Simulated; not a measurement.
# Al4Sr, PBE: a self-consistent calculation at fixed positions

Program: an electronic-structure code (development build), plane waves with its own PAW datasets. The cell matches entry 3000260 of the Crystallography Open Database, at 0.995 times its volume per atom.

## Input

Lengths are in Å, energies in eV and positions fractional. Keys for the starting density, mixing and convergence are left out.

```yaml
crystal:
  lattice:
    - [0.0, 4.434608, 0.0]
    - [4.434608, 0.0, 0.0]
    - [2.217304, 2.217304, -5.53208]
  atoms:
    - { symbol: Al, position: [0.75, 0.25, 0.5] }
    - { symbol: Al, position: [0.25, 0.75, 0.5] }
    - { symbol: Al, position: [0.39572, 0.39572, 0.20856] }
    - { symbol: Al, position: [0.60428, 0.60428, 0.79144] }
    - { symbol: Sr, position: [0.0, 0.0, 0.0] }
kpoints:
  mp_grid: { grid: [5, 5, 3], shift: [0.0, 0.0, 0.5] }
magnetization:
  spin_polarized: false
scf:
  occupations: { method: fermi_dirac }
  lower_state_search: "off"
hamiltonian:
  pseudopotentials: { kind: paw }
  xc: pbe
basis:
  ecutwfc: 420
```

## Result

- Free energy: -5695.0368 eV per cell, -1139.0074 eV per atom (its zero depends on the PAW datasets)
- Energy extrapolated to zero smearing: -5695.0115 eV per cell
- Valence electrons: 22
- k-points at the start of the run: 24
- Spin: not polarised

Electrons near each atom are the smooth valence density's integral over a sphere (radii in Å: Al 1.40, Sr 1.40). The spheres may overlap, only waves up to 11 Å⁻¹ are summed, and the values aren't ionic charges.

| Atom | Electrons |
|---|---|
| Al 1 | 1.99 |
| Al 2 | 1.99 |
| Al 3 | 2.24 |
| Al 4 | 2.24 |
| Sr 5 | 8.09 |

Long-wave Fourier components of the smooth valence density, as its integral over the cell times exp(-iG·r), in electrons:

| h k l | d, Å | Re | Im |
|---|---|---|---|
| 0 0 1 | 5.532 | 4.82 | 0.00 |
| 0 1 0 | 4.116 | 4.22 | 0.00 |
| 0 1 1 | 4.116 | 4.21 | 0.00 |
| 1 0 0 | 4.116 | 4.22 | 0.00 |
| 1 0 1 | 4.116 | 4.21 | 0.00 |
| 1 1 1 | 3.136 | 4.84 | 0.00 |
| 1 -1 0 | 3.136 | 4.84 | 0.00 |
| 0 1 2 | 2.836 | 4.60 | 0.00 |
| 0 1 -1 | 2.836 | 4.60 | 0.00 |
| 1 0 2 | 2.836 | 4.60 | 0.00 |
| 1 0 -1 | 2.836 | 4.60 | 0.00 |
| 0 0 2 | 2.766 | 4.15 | 0.00 |
| 1 1 0 | 2.728 | 4.81 | 0.00 |
| 1 1 2 | 2.728 | 4.80 | 0.00 |

This state isn't known to be the ground state.
